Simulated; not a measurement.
# Cs2NiCl4, PBE: a self-consistent calculation at fixed positions

Program: an electronic-structure code (development build), plane waves with its own PAW datasets. The cell is a known structure type with other elements put in, at an estimated volume. It was generated, and needn't be a real material.

## Input

Lengths are in Å, energies in eV and positions fractional. Keys for the starting density, mixing and convergence are left out.

```yaml
crystal:
  lattice:
    - [7.489571, 0.0, 0.0]
    - [0.0, 7.489571, 0.0]
    - [0.0, 0.0, 4.725748]
  atoms:
    - { symbol: Cs, position: [0.0, 0.5, 0.5] }
    - { symbol: Cs, position: [0.5, 0.0, 0.5] }
    - { symbol: Ni, position: [0.0, 0.0, 0.0] }
    - { symbol: Cl, position: [0.221, 0.221, 0.0] }
    - { symbol: Cl, position: [0.779, 0.221, 0.0] }
    - { symbol: Cl, position: [0.779, 0.779, 0.0] }
    - { symbol: Cl, position: [0.221, 0.779, 0.0] }
kpoints:
  mp_grid: { grid: [3, 3, 4], shift: [0.0, 0.0, 0.5] }
magnetization:
  spin_polarized: false
scf:
  occupations: { method: gaussian, width: 0.0163 }
  lower_state_search: "off"
hamiltonian:
  pseudopotentials: { kind: paw }
  xc: pbe
basis:
  ecutwfc: 420
```

## Result

- Free energy: -21508.8004 eV per cell, -3072.6858 eV per atom (its zero depends on the PAW datasets)
- Energy extrapolated to zero smearing: -21508.8004 eV per cell
- Valence electrons: 64
- k-points at the start of the run: 6
- Spin: not polarised

Electrons near each atom are the smooth valence density's integral over a sphere (radii in Å: Cs 1.40, Ni 1.38, Cl 1.28). The spheres may overlap, only waves up to 11 Å⁻¹ are summed, and the values aren't ionic charges.

| Atom | Electrons |
|---|---|
| Cs 1 | 6.68 |
| Cs 2 | 6.68 |
| Ni 3 | 17.36 |
| Cl 4 | 6.18 |
| Cl 5 | 6.18 |
| Cl 6 | 6.18 |
| Cl 7 | 6.18 |

Long-wave Fourier components of the smooth valence density, as its integral over the cell times exp(-iG·r), in electrons:

| h k l | d, Å | Re | Im |
|---|---|---|---|
| 0 1 0 | 7.490 | 21.6 | 0.00 |
| 1 0 0 | 7.490 | 21.6 | 0.00 |
| 1 1 0 | 5.296 | 4.72 | 0.00 |
| 1 -1 0 | 5.296 | 4.72 | 0.00 |
| 0 0 1 | 4.726 | 26.3 | 0.00 |
| 0 1 1 | 3.997 | 18.5 | 0.00 |
| 0 1 -1 | 3.997 | 18.5 | 0.00 |
| 1 0 1 | 3.997 | 18.5 | 0.00 |
| 1 0 -1 | 3.997 | 18.5 | 0.00 |
| 0 2 0 | 3.745 | 6.36 | 0.00 |
| 2 0 0 | 3.745 | 6.36 | 0.00 |
| 1 1 1 | 3.526 | 22.9 | 0.00 |
| 1 1 -1 | 3.526 | 22.9 | 0.00 |
| 1 -1 1 | 3.526 | 22.9 | 0.00 |

This state isn't known to be the ground state.
